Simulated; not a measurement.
# O3SmClBi2, LDA: a self-consistent calculation at fixed positions

Program: an electronic-structure code (development build), plane waves with its own PAW datasets. The cell is a crystal's, with a point defect. It was generated, and needn't be a real material.

## Input

Lengths are in Å, energies in eV and positions fractional. Keys for the starting density, mixing and convergence are left out.

```yaml
crystal:
  lattice:
    - [3.898321, 0.044553, -0.044811]
    - [0.044553, 4.005375, 0.000297]
    - [-0.103174, 0.000683, 9.197034]
  atoms:
    - { symbol: O, position: [0.011261, 0.505923, 0.846112] }
    - { symbol: O, position: [0.50216, 0.004971, 0.134762] }
    - { symbol: O, position: [0.008925, 0.503632, 0.133325] }
    - { symbol: Sm, position: [0.970834, 0.061045, 0.012935] }
    - { symbol: Cl, position: [0.000492, 0.036207, 0.511463] }
    - { symbol: Bi, position: [0.505213, 0.499267, 0.745898] }
    - { symbol: Bi, position: [0.464737, 0.518555, 0.300721] }
kpoints:
  mp_grid: { grid: [5, 5, 2], shift: [0.0, 0.5, 0.5] }
magnetization:
  spin_polarized: true
  magnetic_field: -36.98
scf:
  occupations: { method: cold, width: 0.0156 }
hamiltonian:
  pseudopotentials: { kind: paw }
  xc: lda
total_charge: -1
basis:
  ecutwfc: 420
```

## Result

- Free energy: -34923.0020 eV per cell, -4989.0003 eV per atom (its zero depends on the PAW datasets)
- Energy extrapolated to zero smearing: -34923.0020 eV per cell
- Valence electrons: 72
- k-points at the start of the run: 25
- Spin: collinear
- Total spin moment of the cell: about -5.3 μB

Electrons near each atom are the smooth valence density's integral over a sphere (radii in Å: O 0.95, Sm 1.40, Cl 1.28, Bi 1.40). The spheres may overlap, only waves up to 11 Å⁻¹ are summed, and the values aren't ionic charges. The spin moments are the program's own, from other spheres that don't overlap.

| Atom | Electrons | Spin moment, μB |
|---|---|---|
| O 1 | 5.68 | 0.03 |
| O 2 | 5.62 | 0.04 |
| O 3 | 5.64 | 0.04 |
| Sm 4 | 14.07 | -5.01 |
| Cl 5 | 6.15 | -0.01 |
| Bi 6 | 12.93 | 0.02 |
| Bi 7 | 12.61 | -0.03 |

Long-wave Fourier components of the smooth valence density, as its integral over the cell times exp(-iG·r), in electrons:

| h k l | d, Å | Re | Im |
|---|---|---|---|
| 0 0 1 | 9.195 | 14.6 | -3.89 |
| 0 0 2 | 4.598 | -5.90 | -2.50 |
| 0 1 0 | 4.005 | -10.2 | -3.94 |
| 1 0 0 | 3.897 | 0.82 | -0.43 |
| 0 1 1 | 3.672 | 6.25 | -8.30 |
| 0 1 -1 | 3.671 | 4.93 | 2.02 |
| 1 0 -1 | 3.618 | 13.6 | -0.54 |
| 1 0 1 | 3.559 | 9.62 | 4.83 |
| 0 0 3 | 3.065 | 0.42 | -8.98 |
| 0 1 2 | 3.021 | 25.8 | -15.0 |
| 0 1 -2 | 3.019 | 28.5 | 5.46 |
| 1 0 -2 | 3.007 | 23.2 | 4.60 |
| 1 0 2 | 2.940 | 25.3 | 0.99 |
| 1 1 0 | 2.825 | 12.9 | -0.80 |

This state isn't known to be the ground state. An open f shell has many self-consistent states, and a run often ends in a higher one.
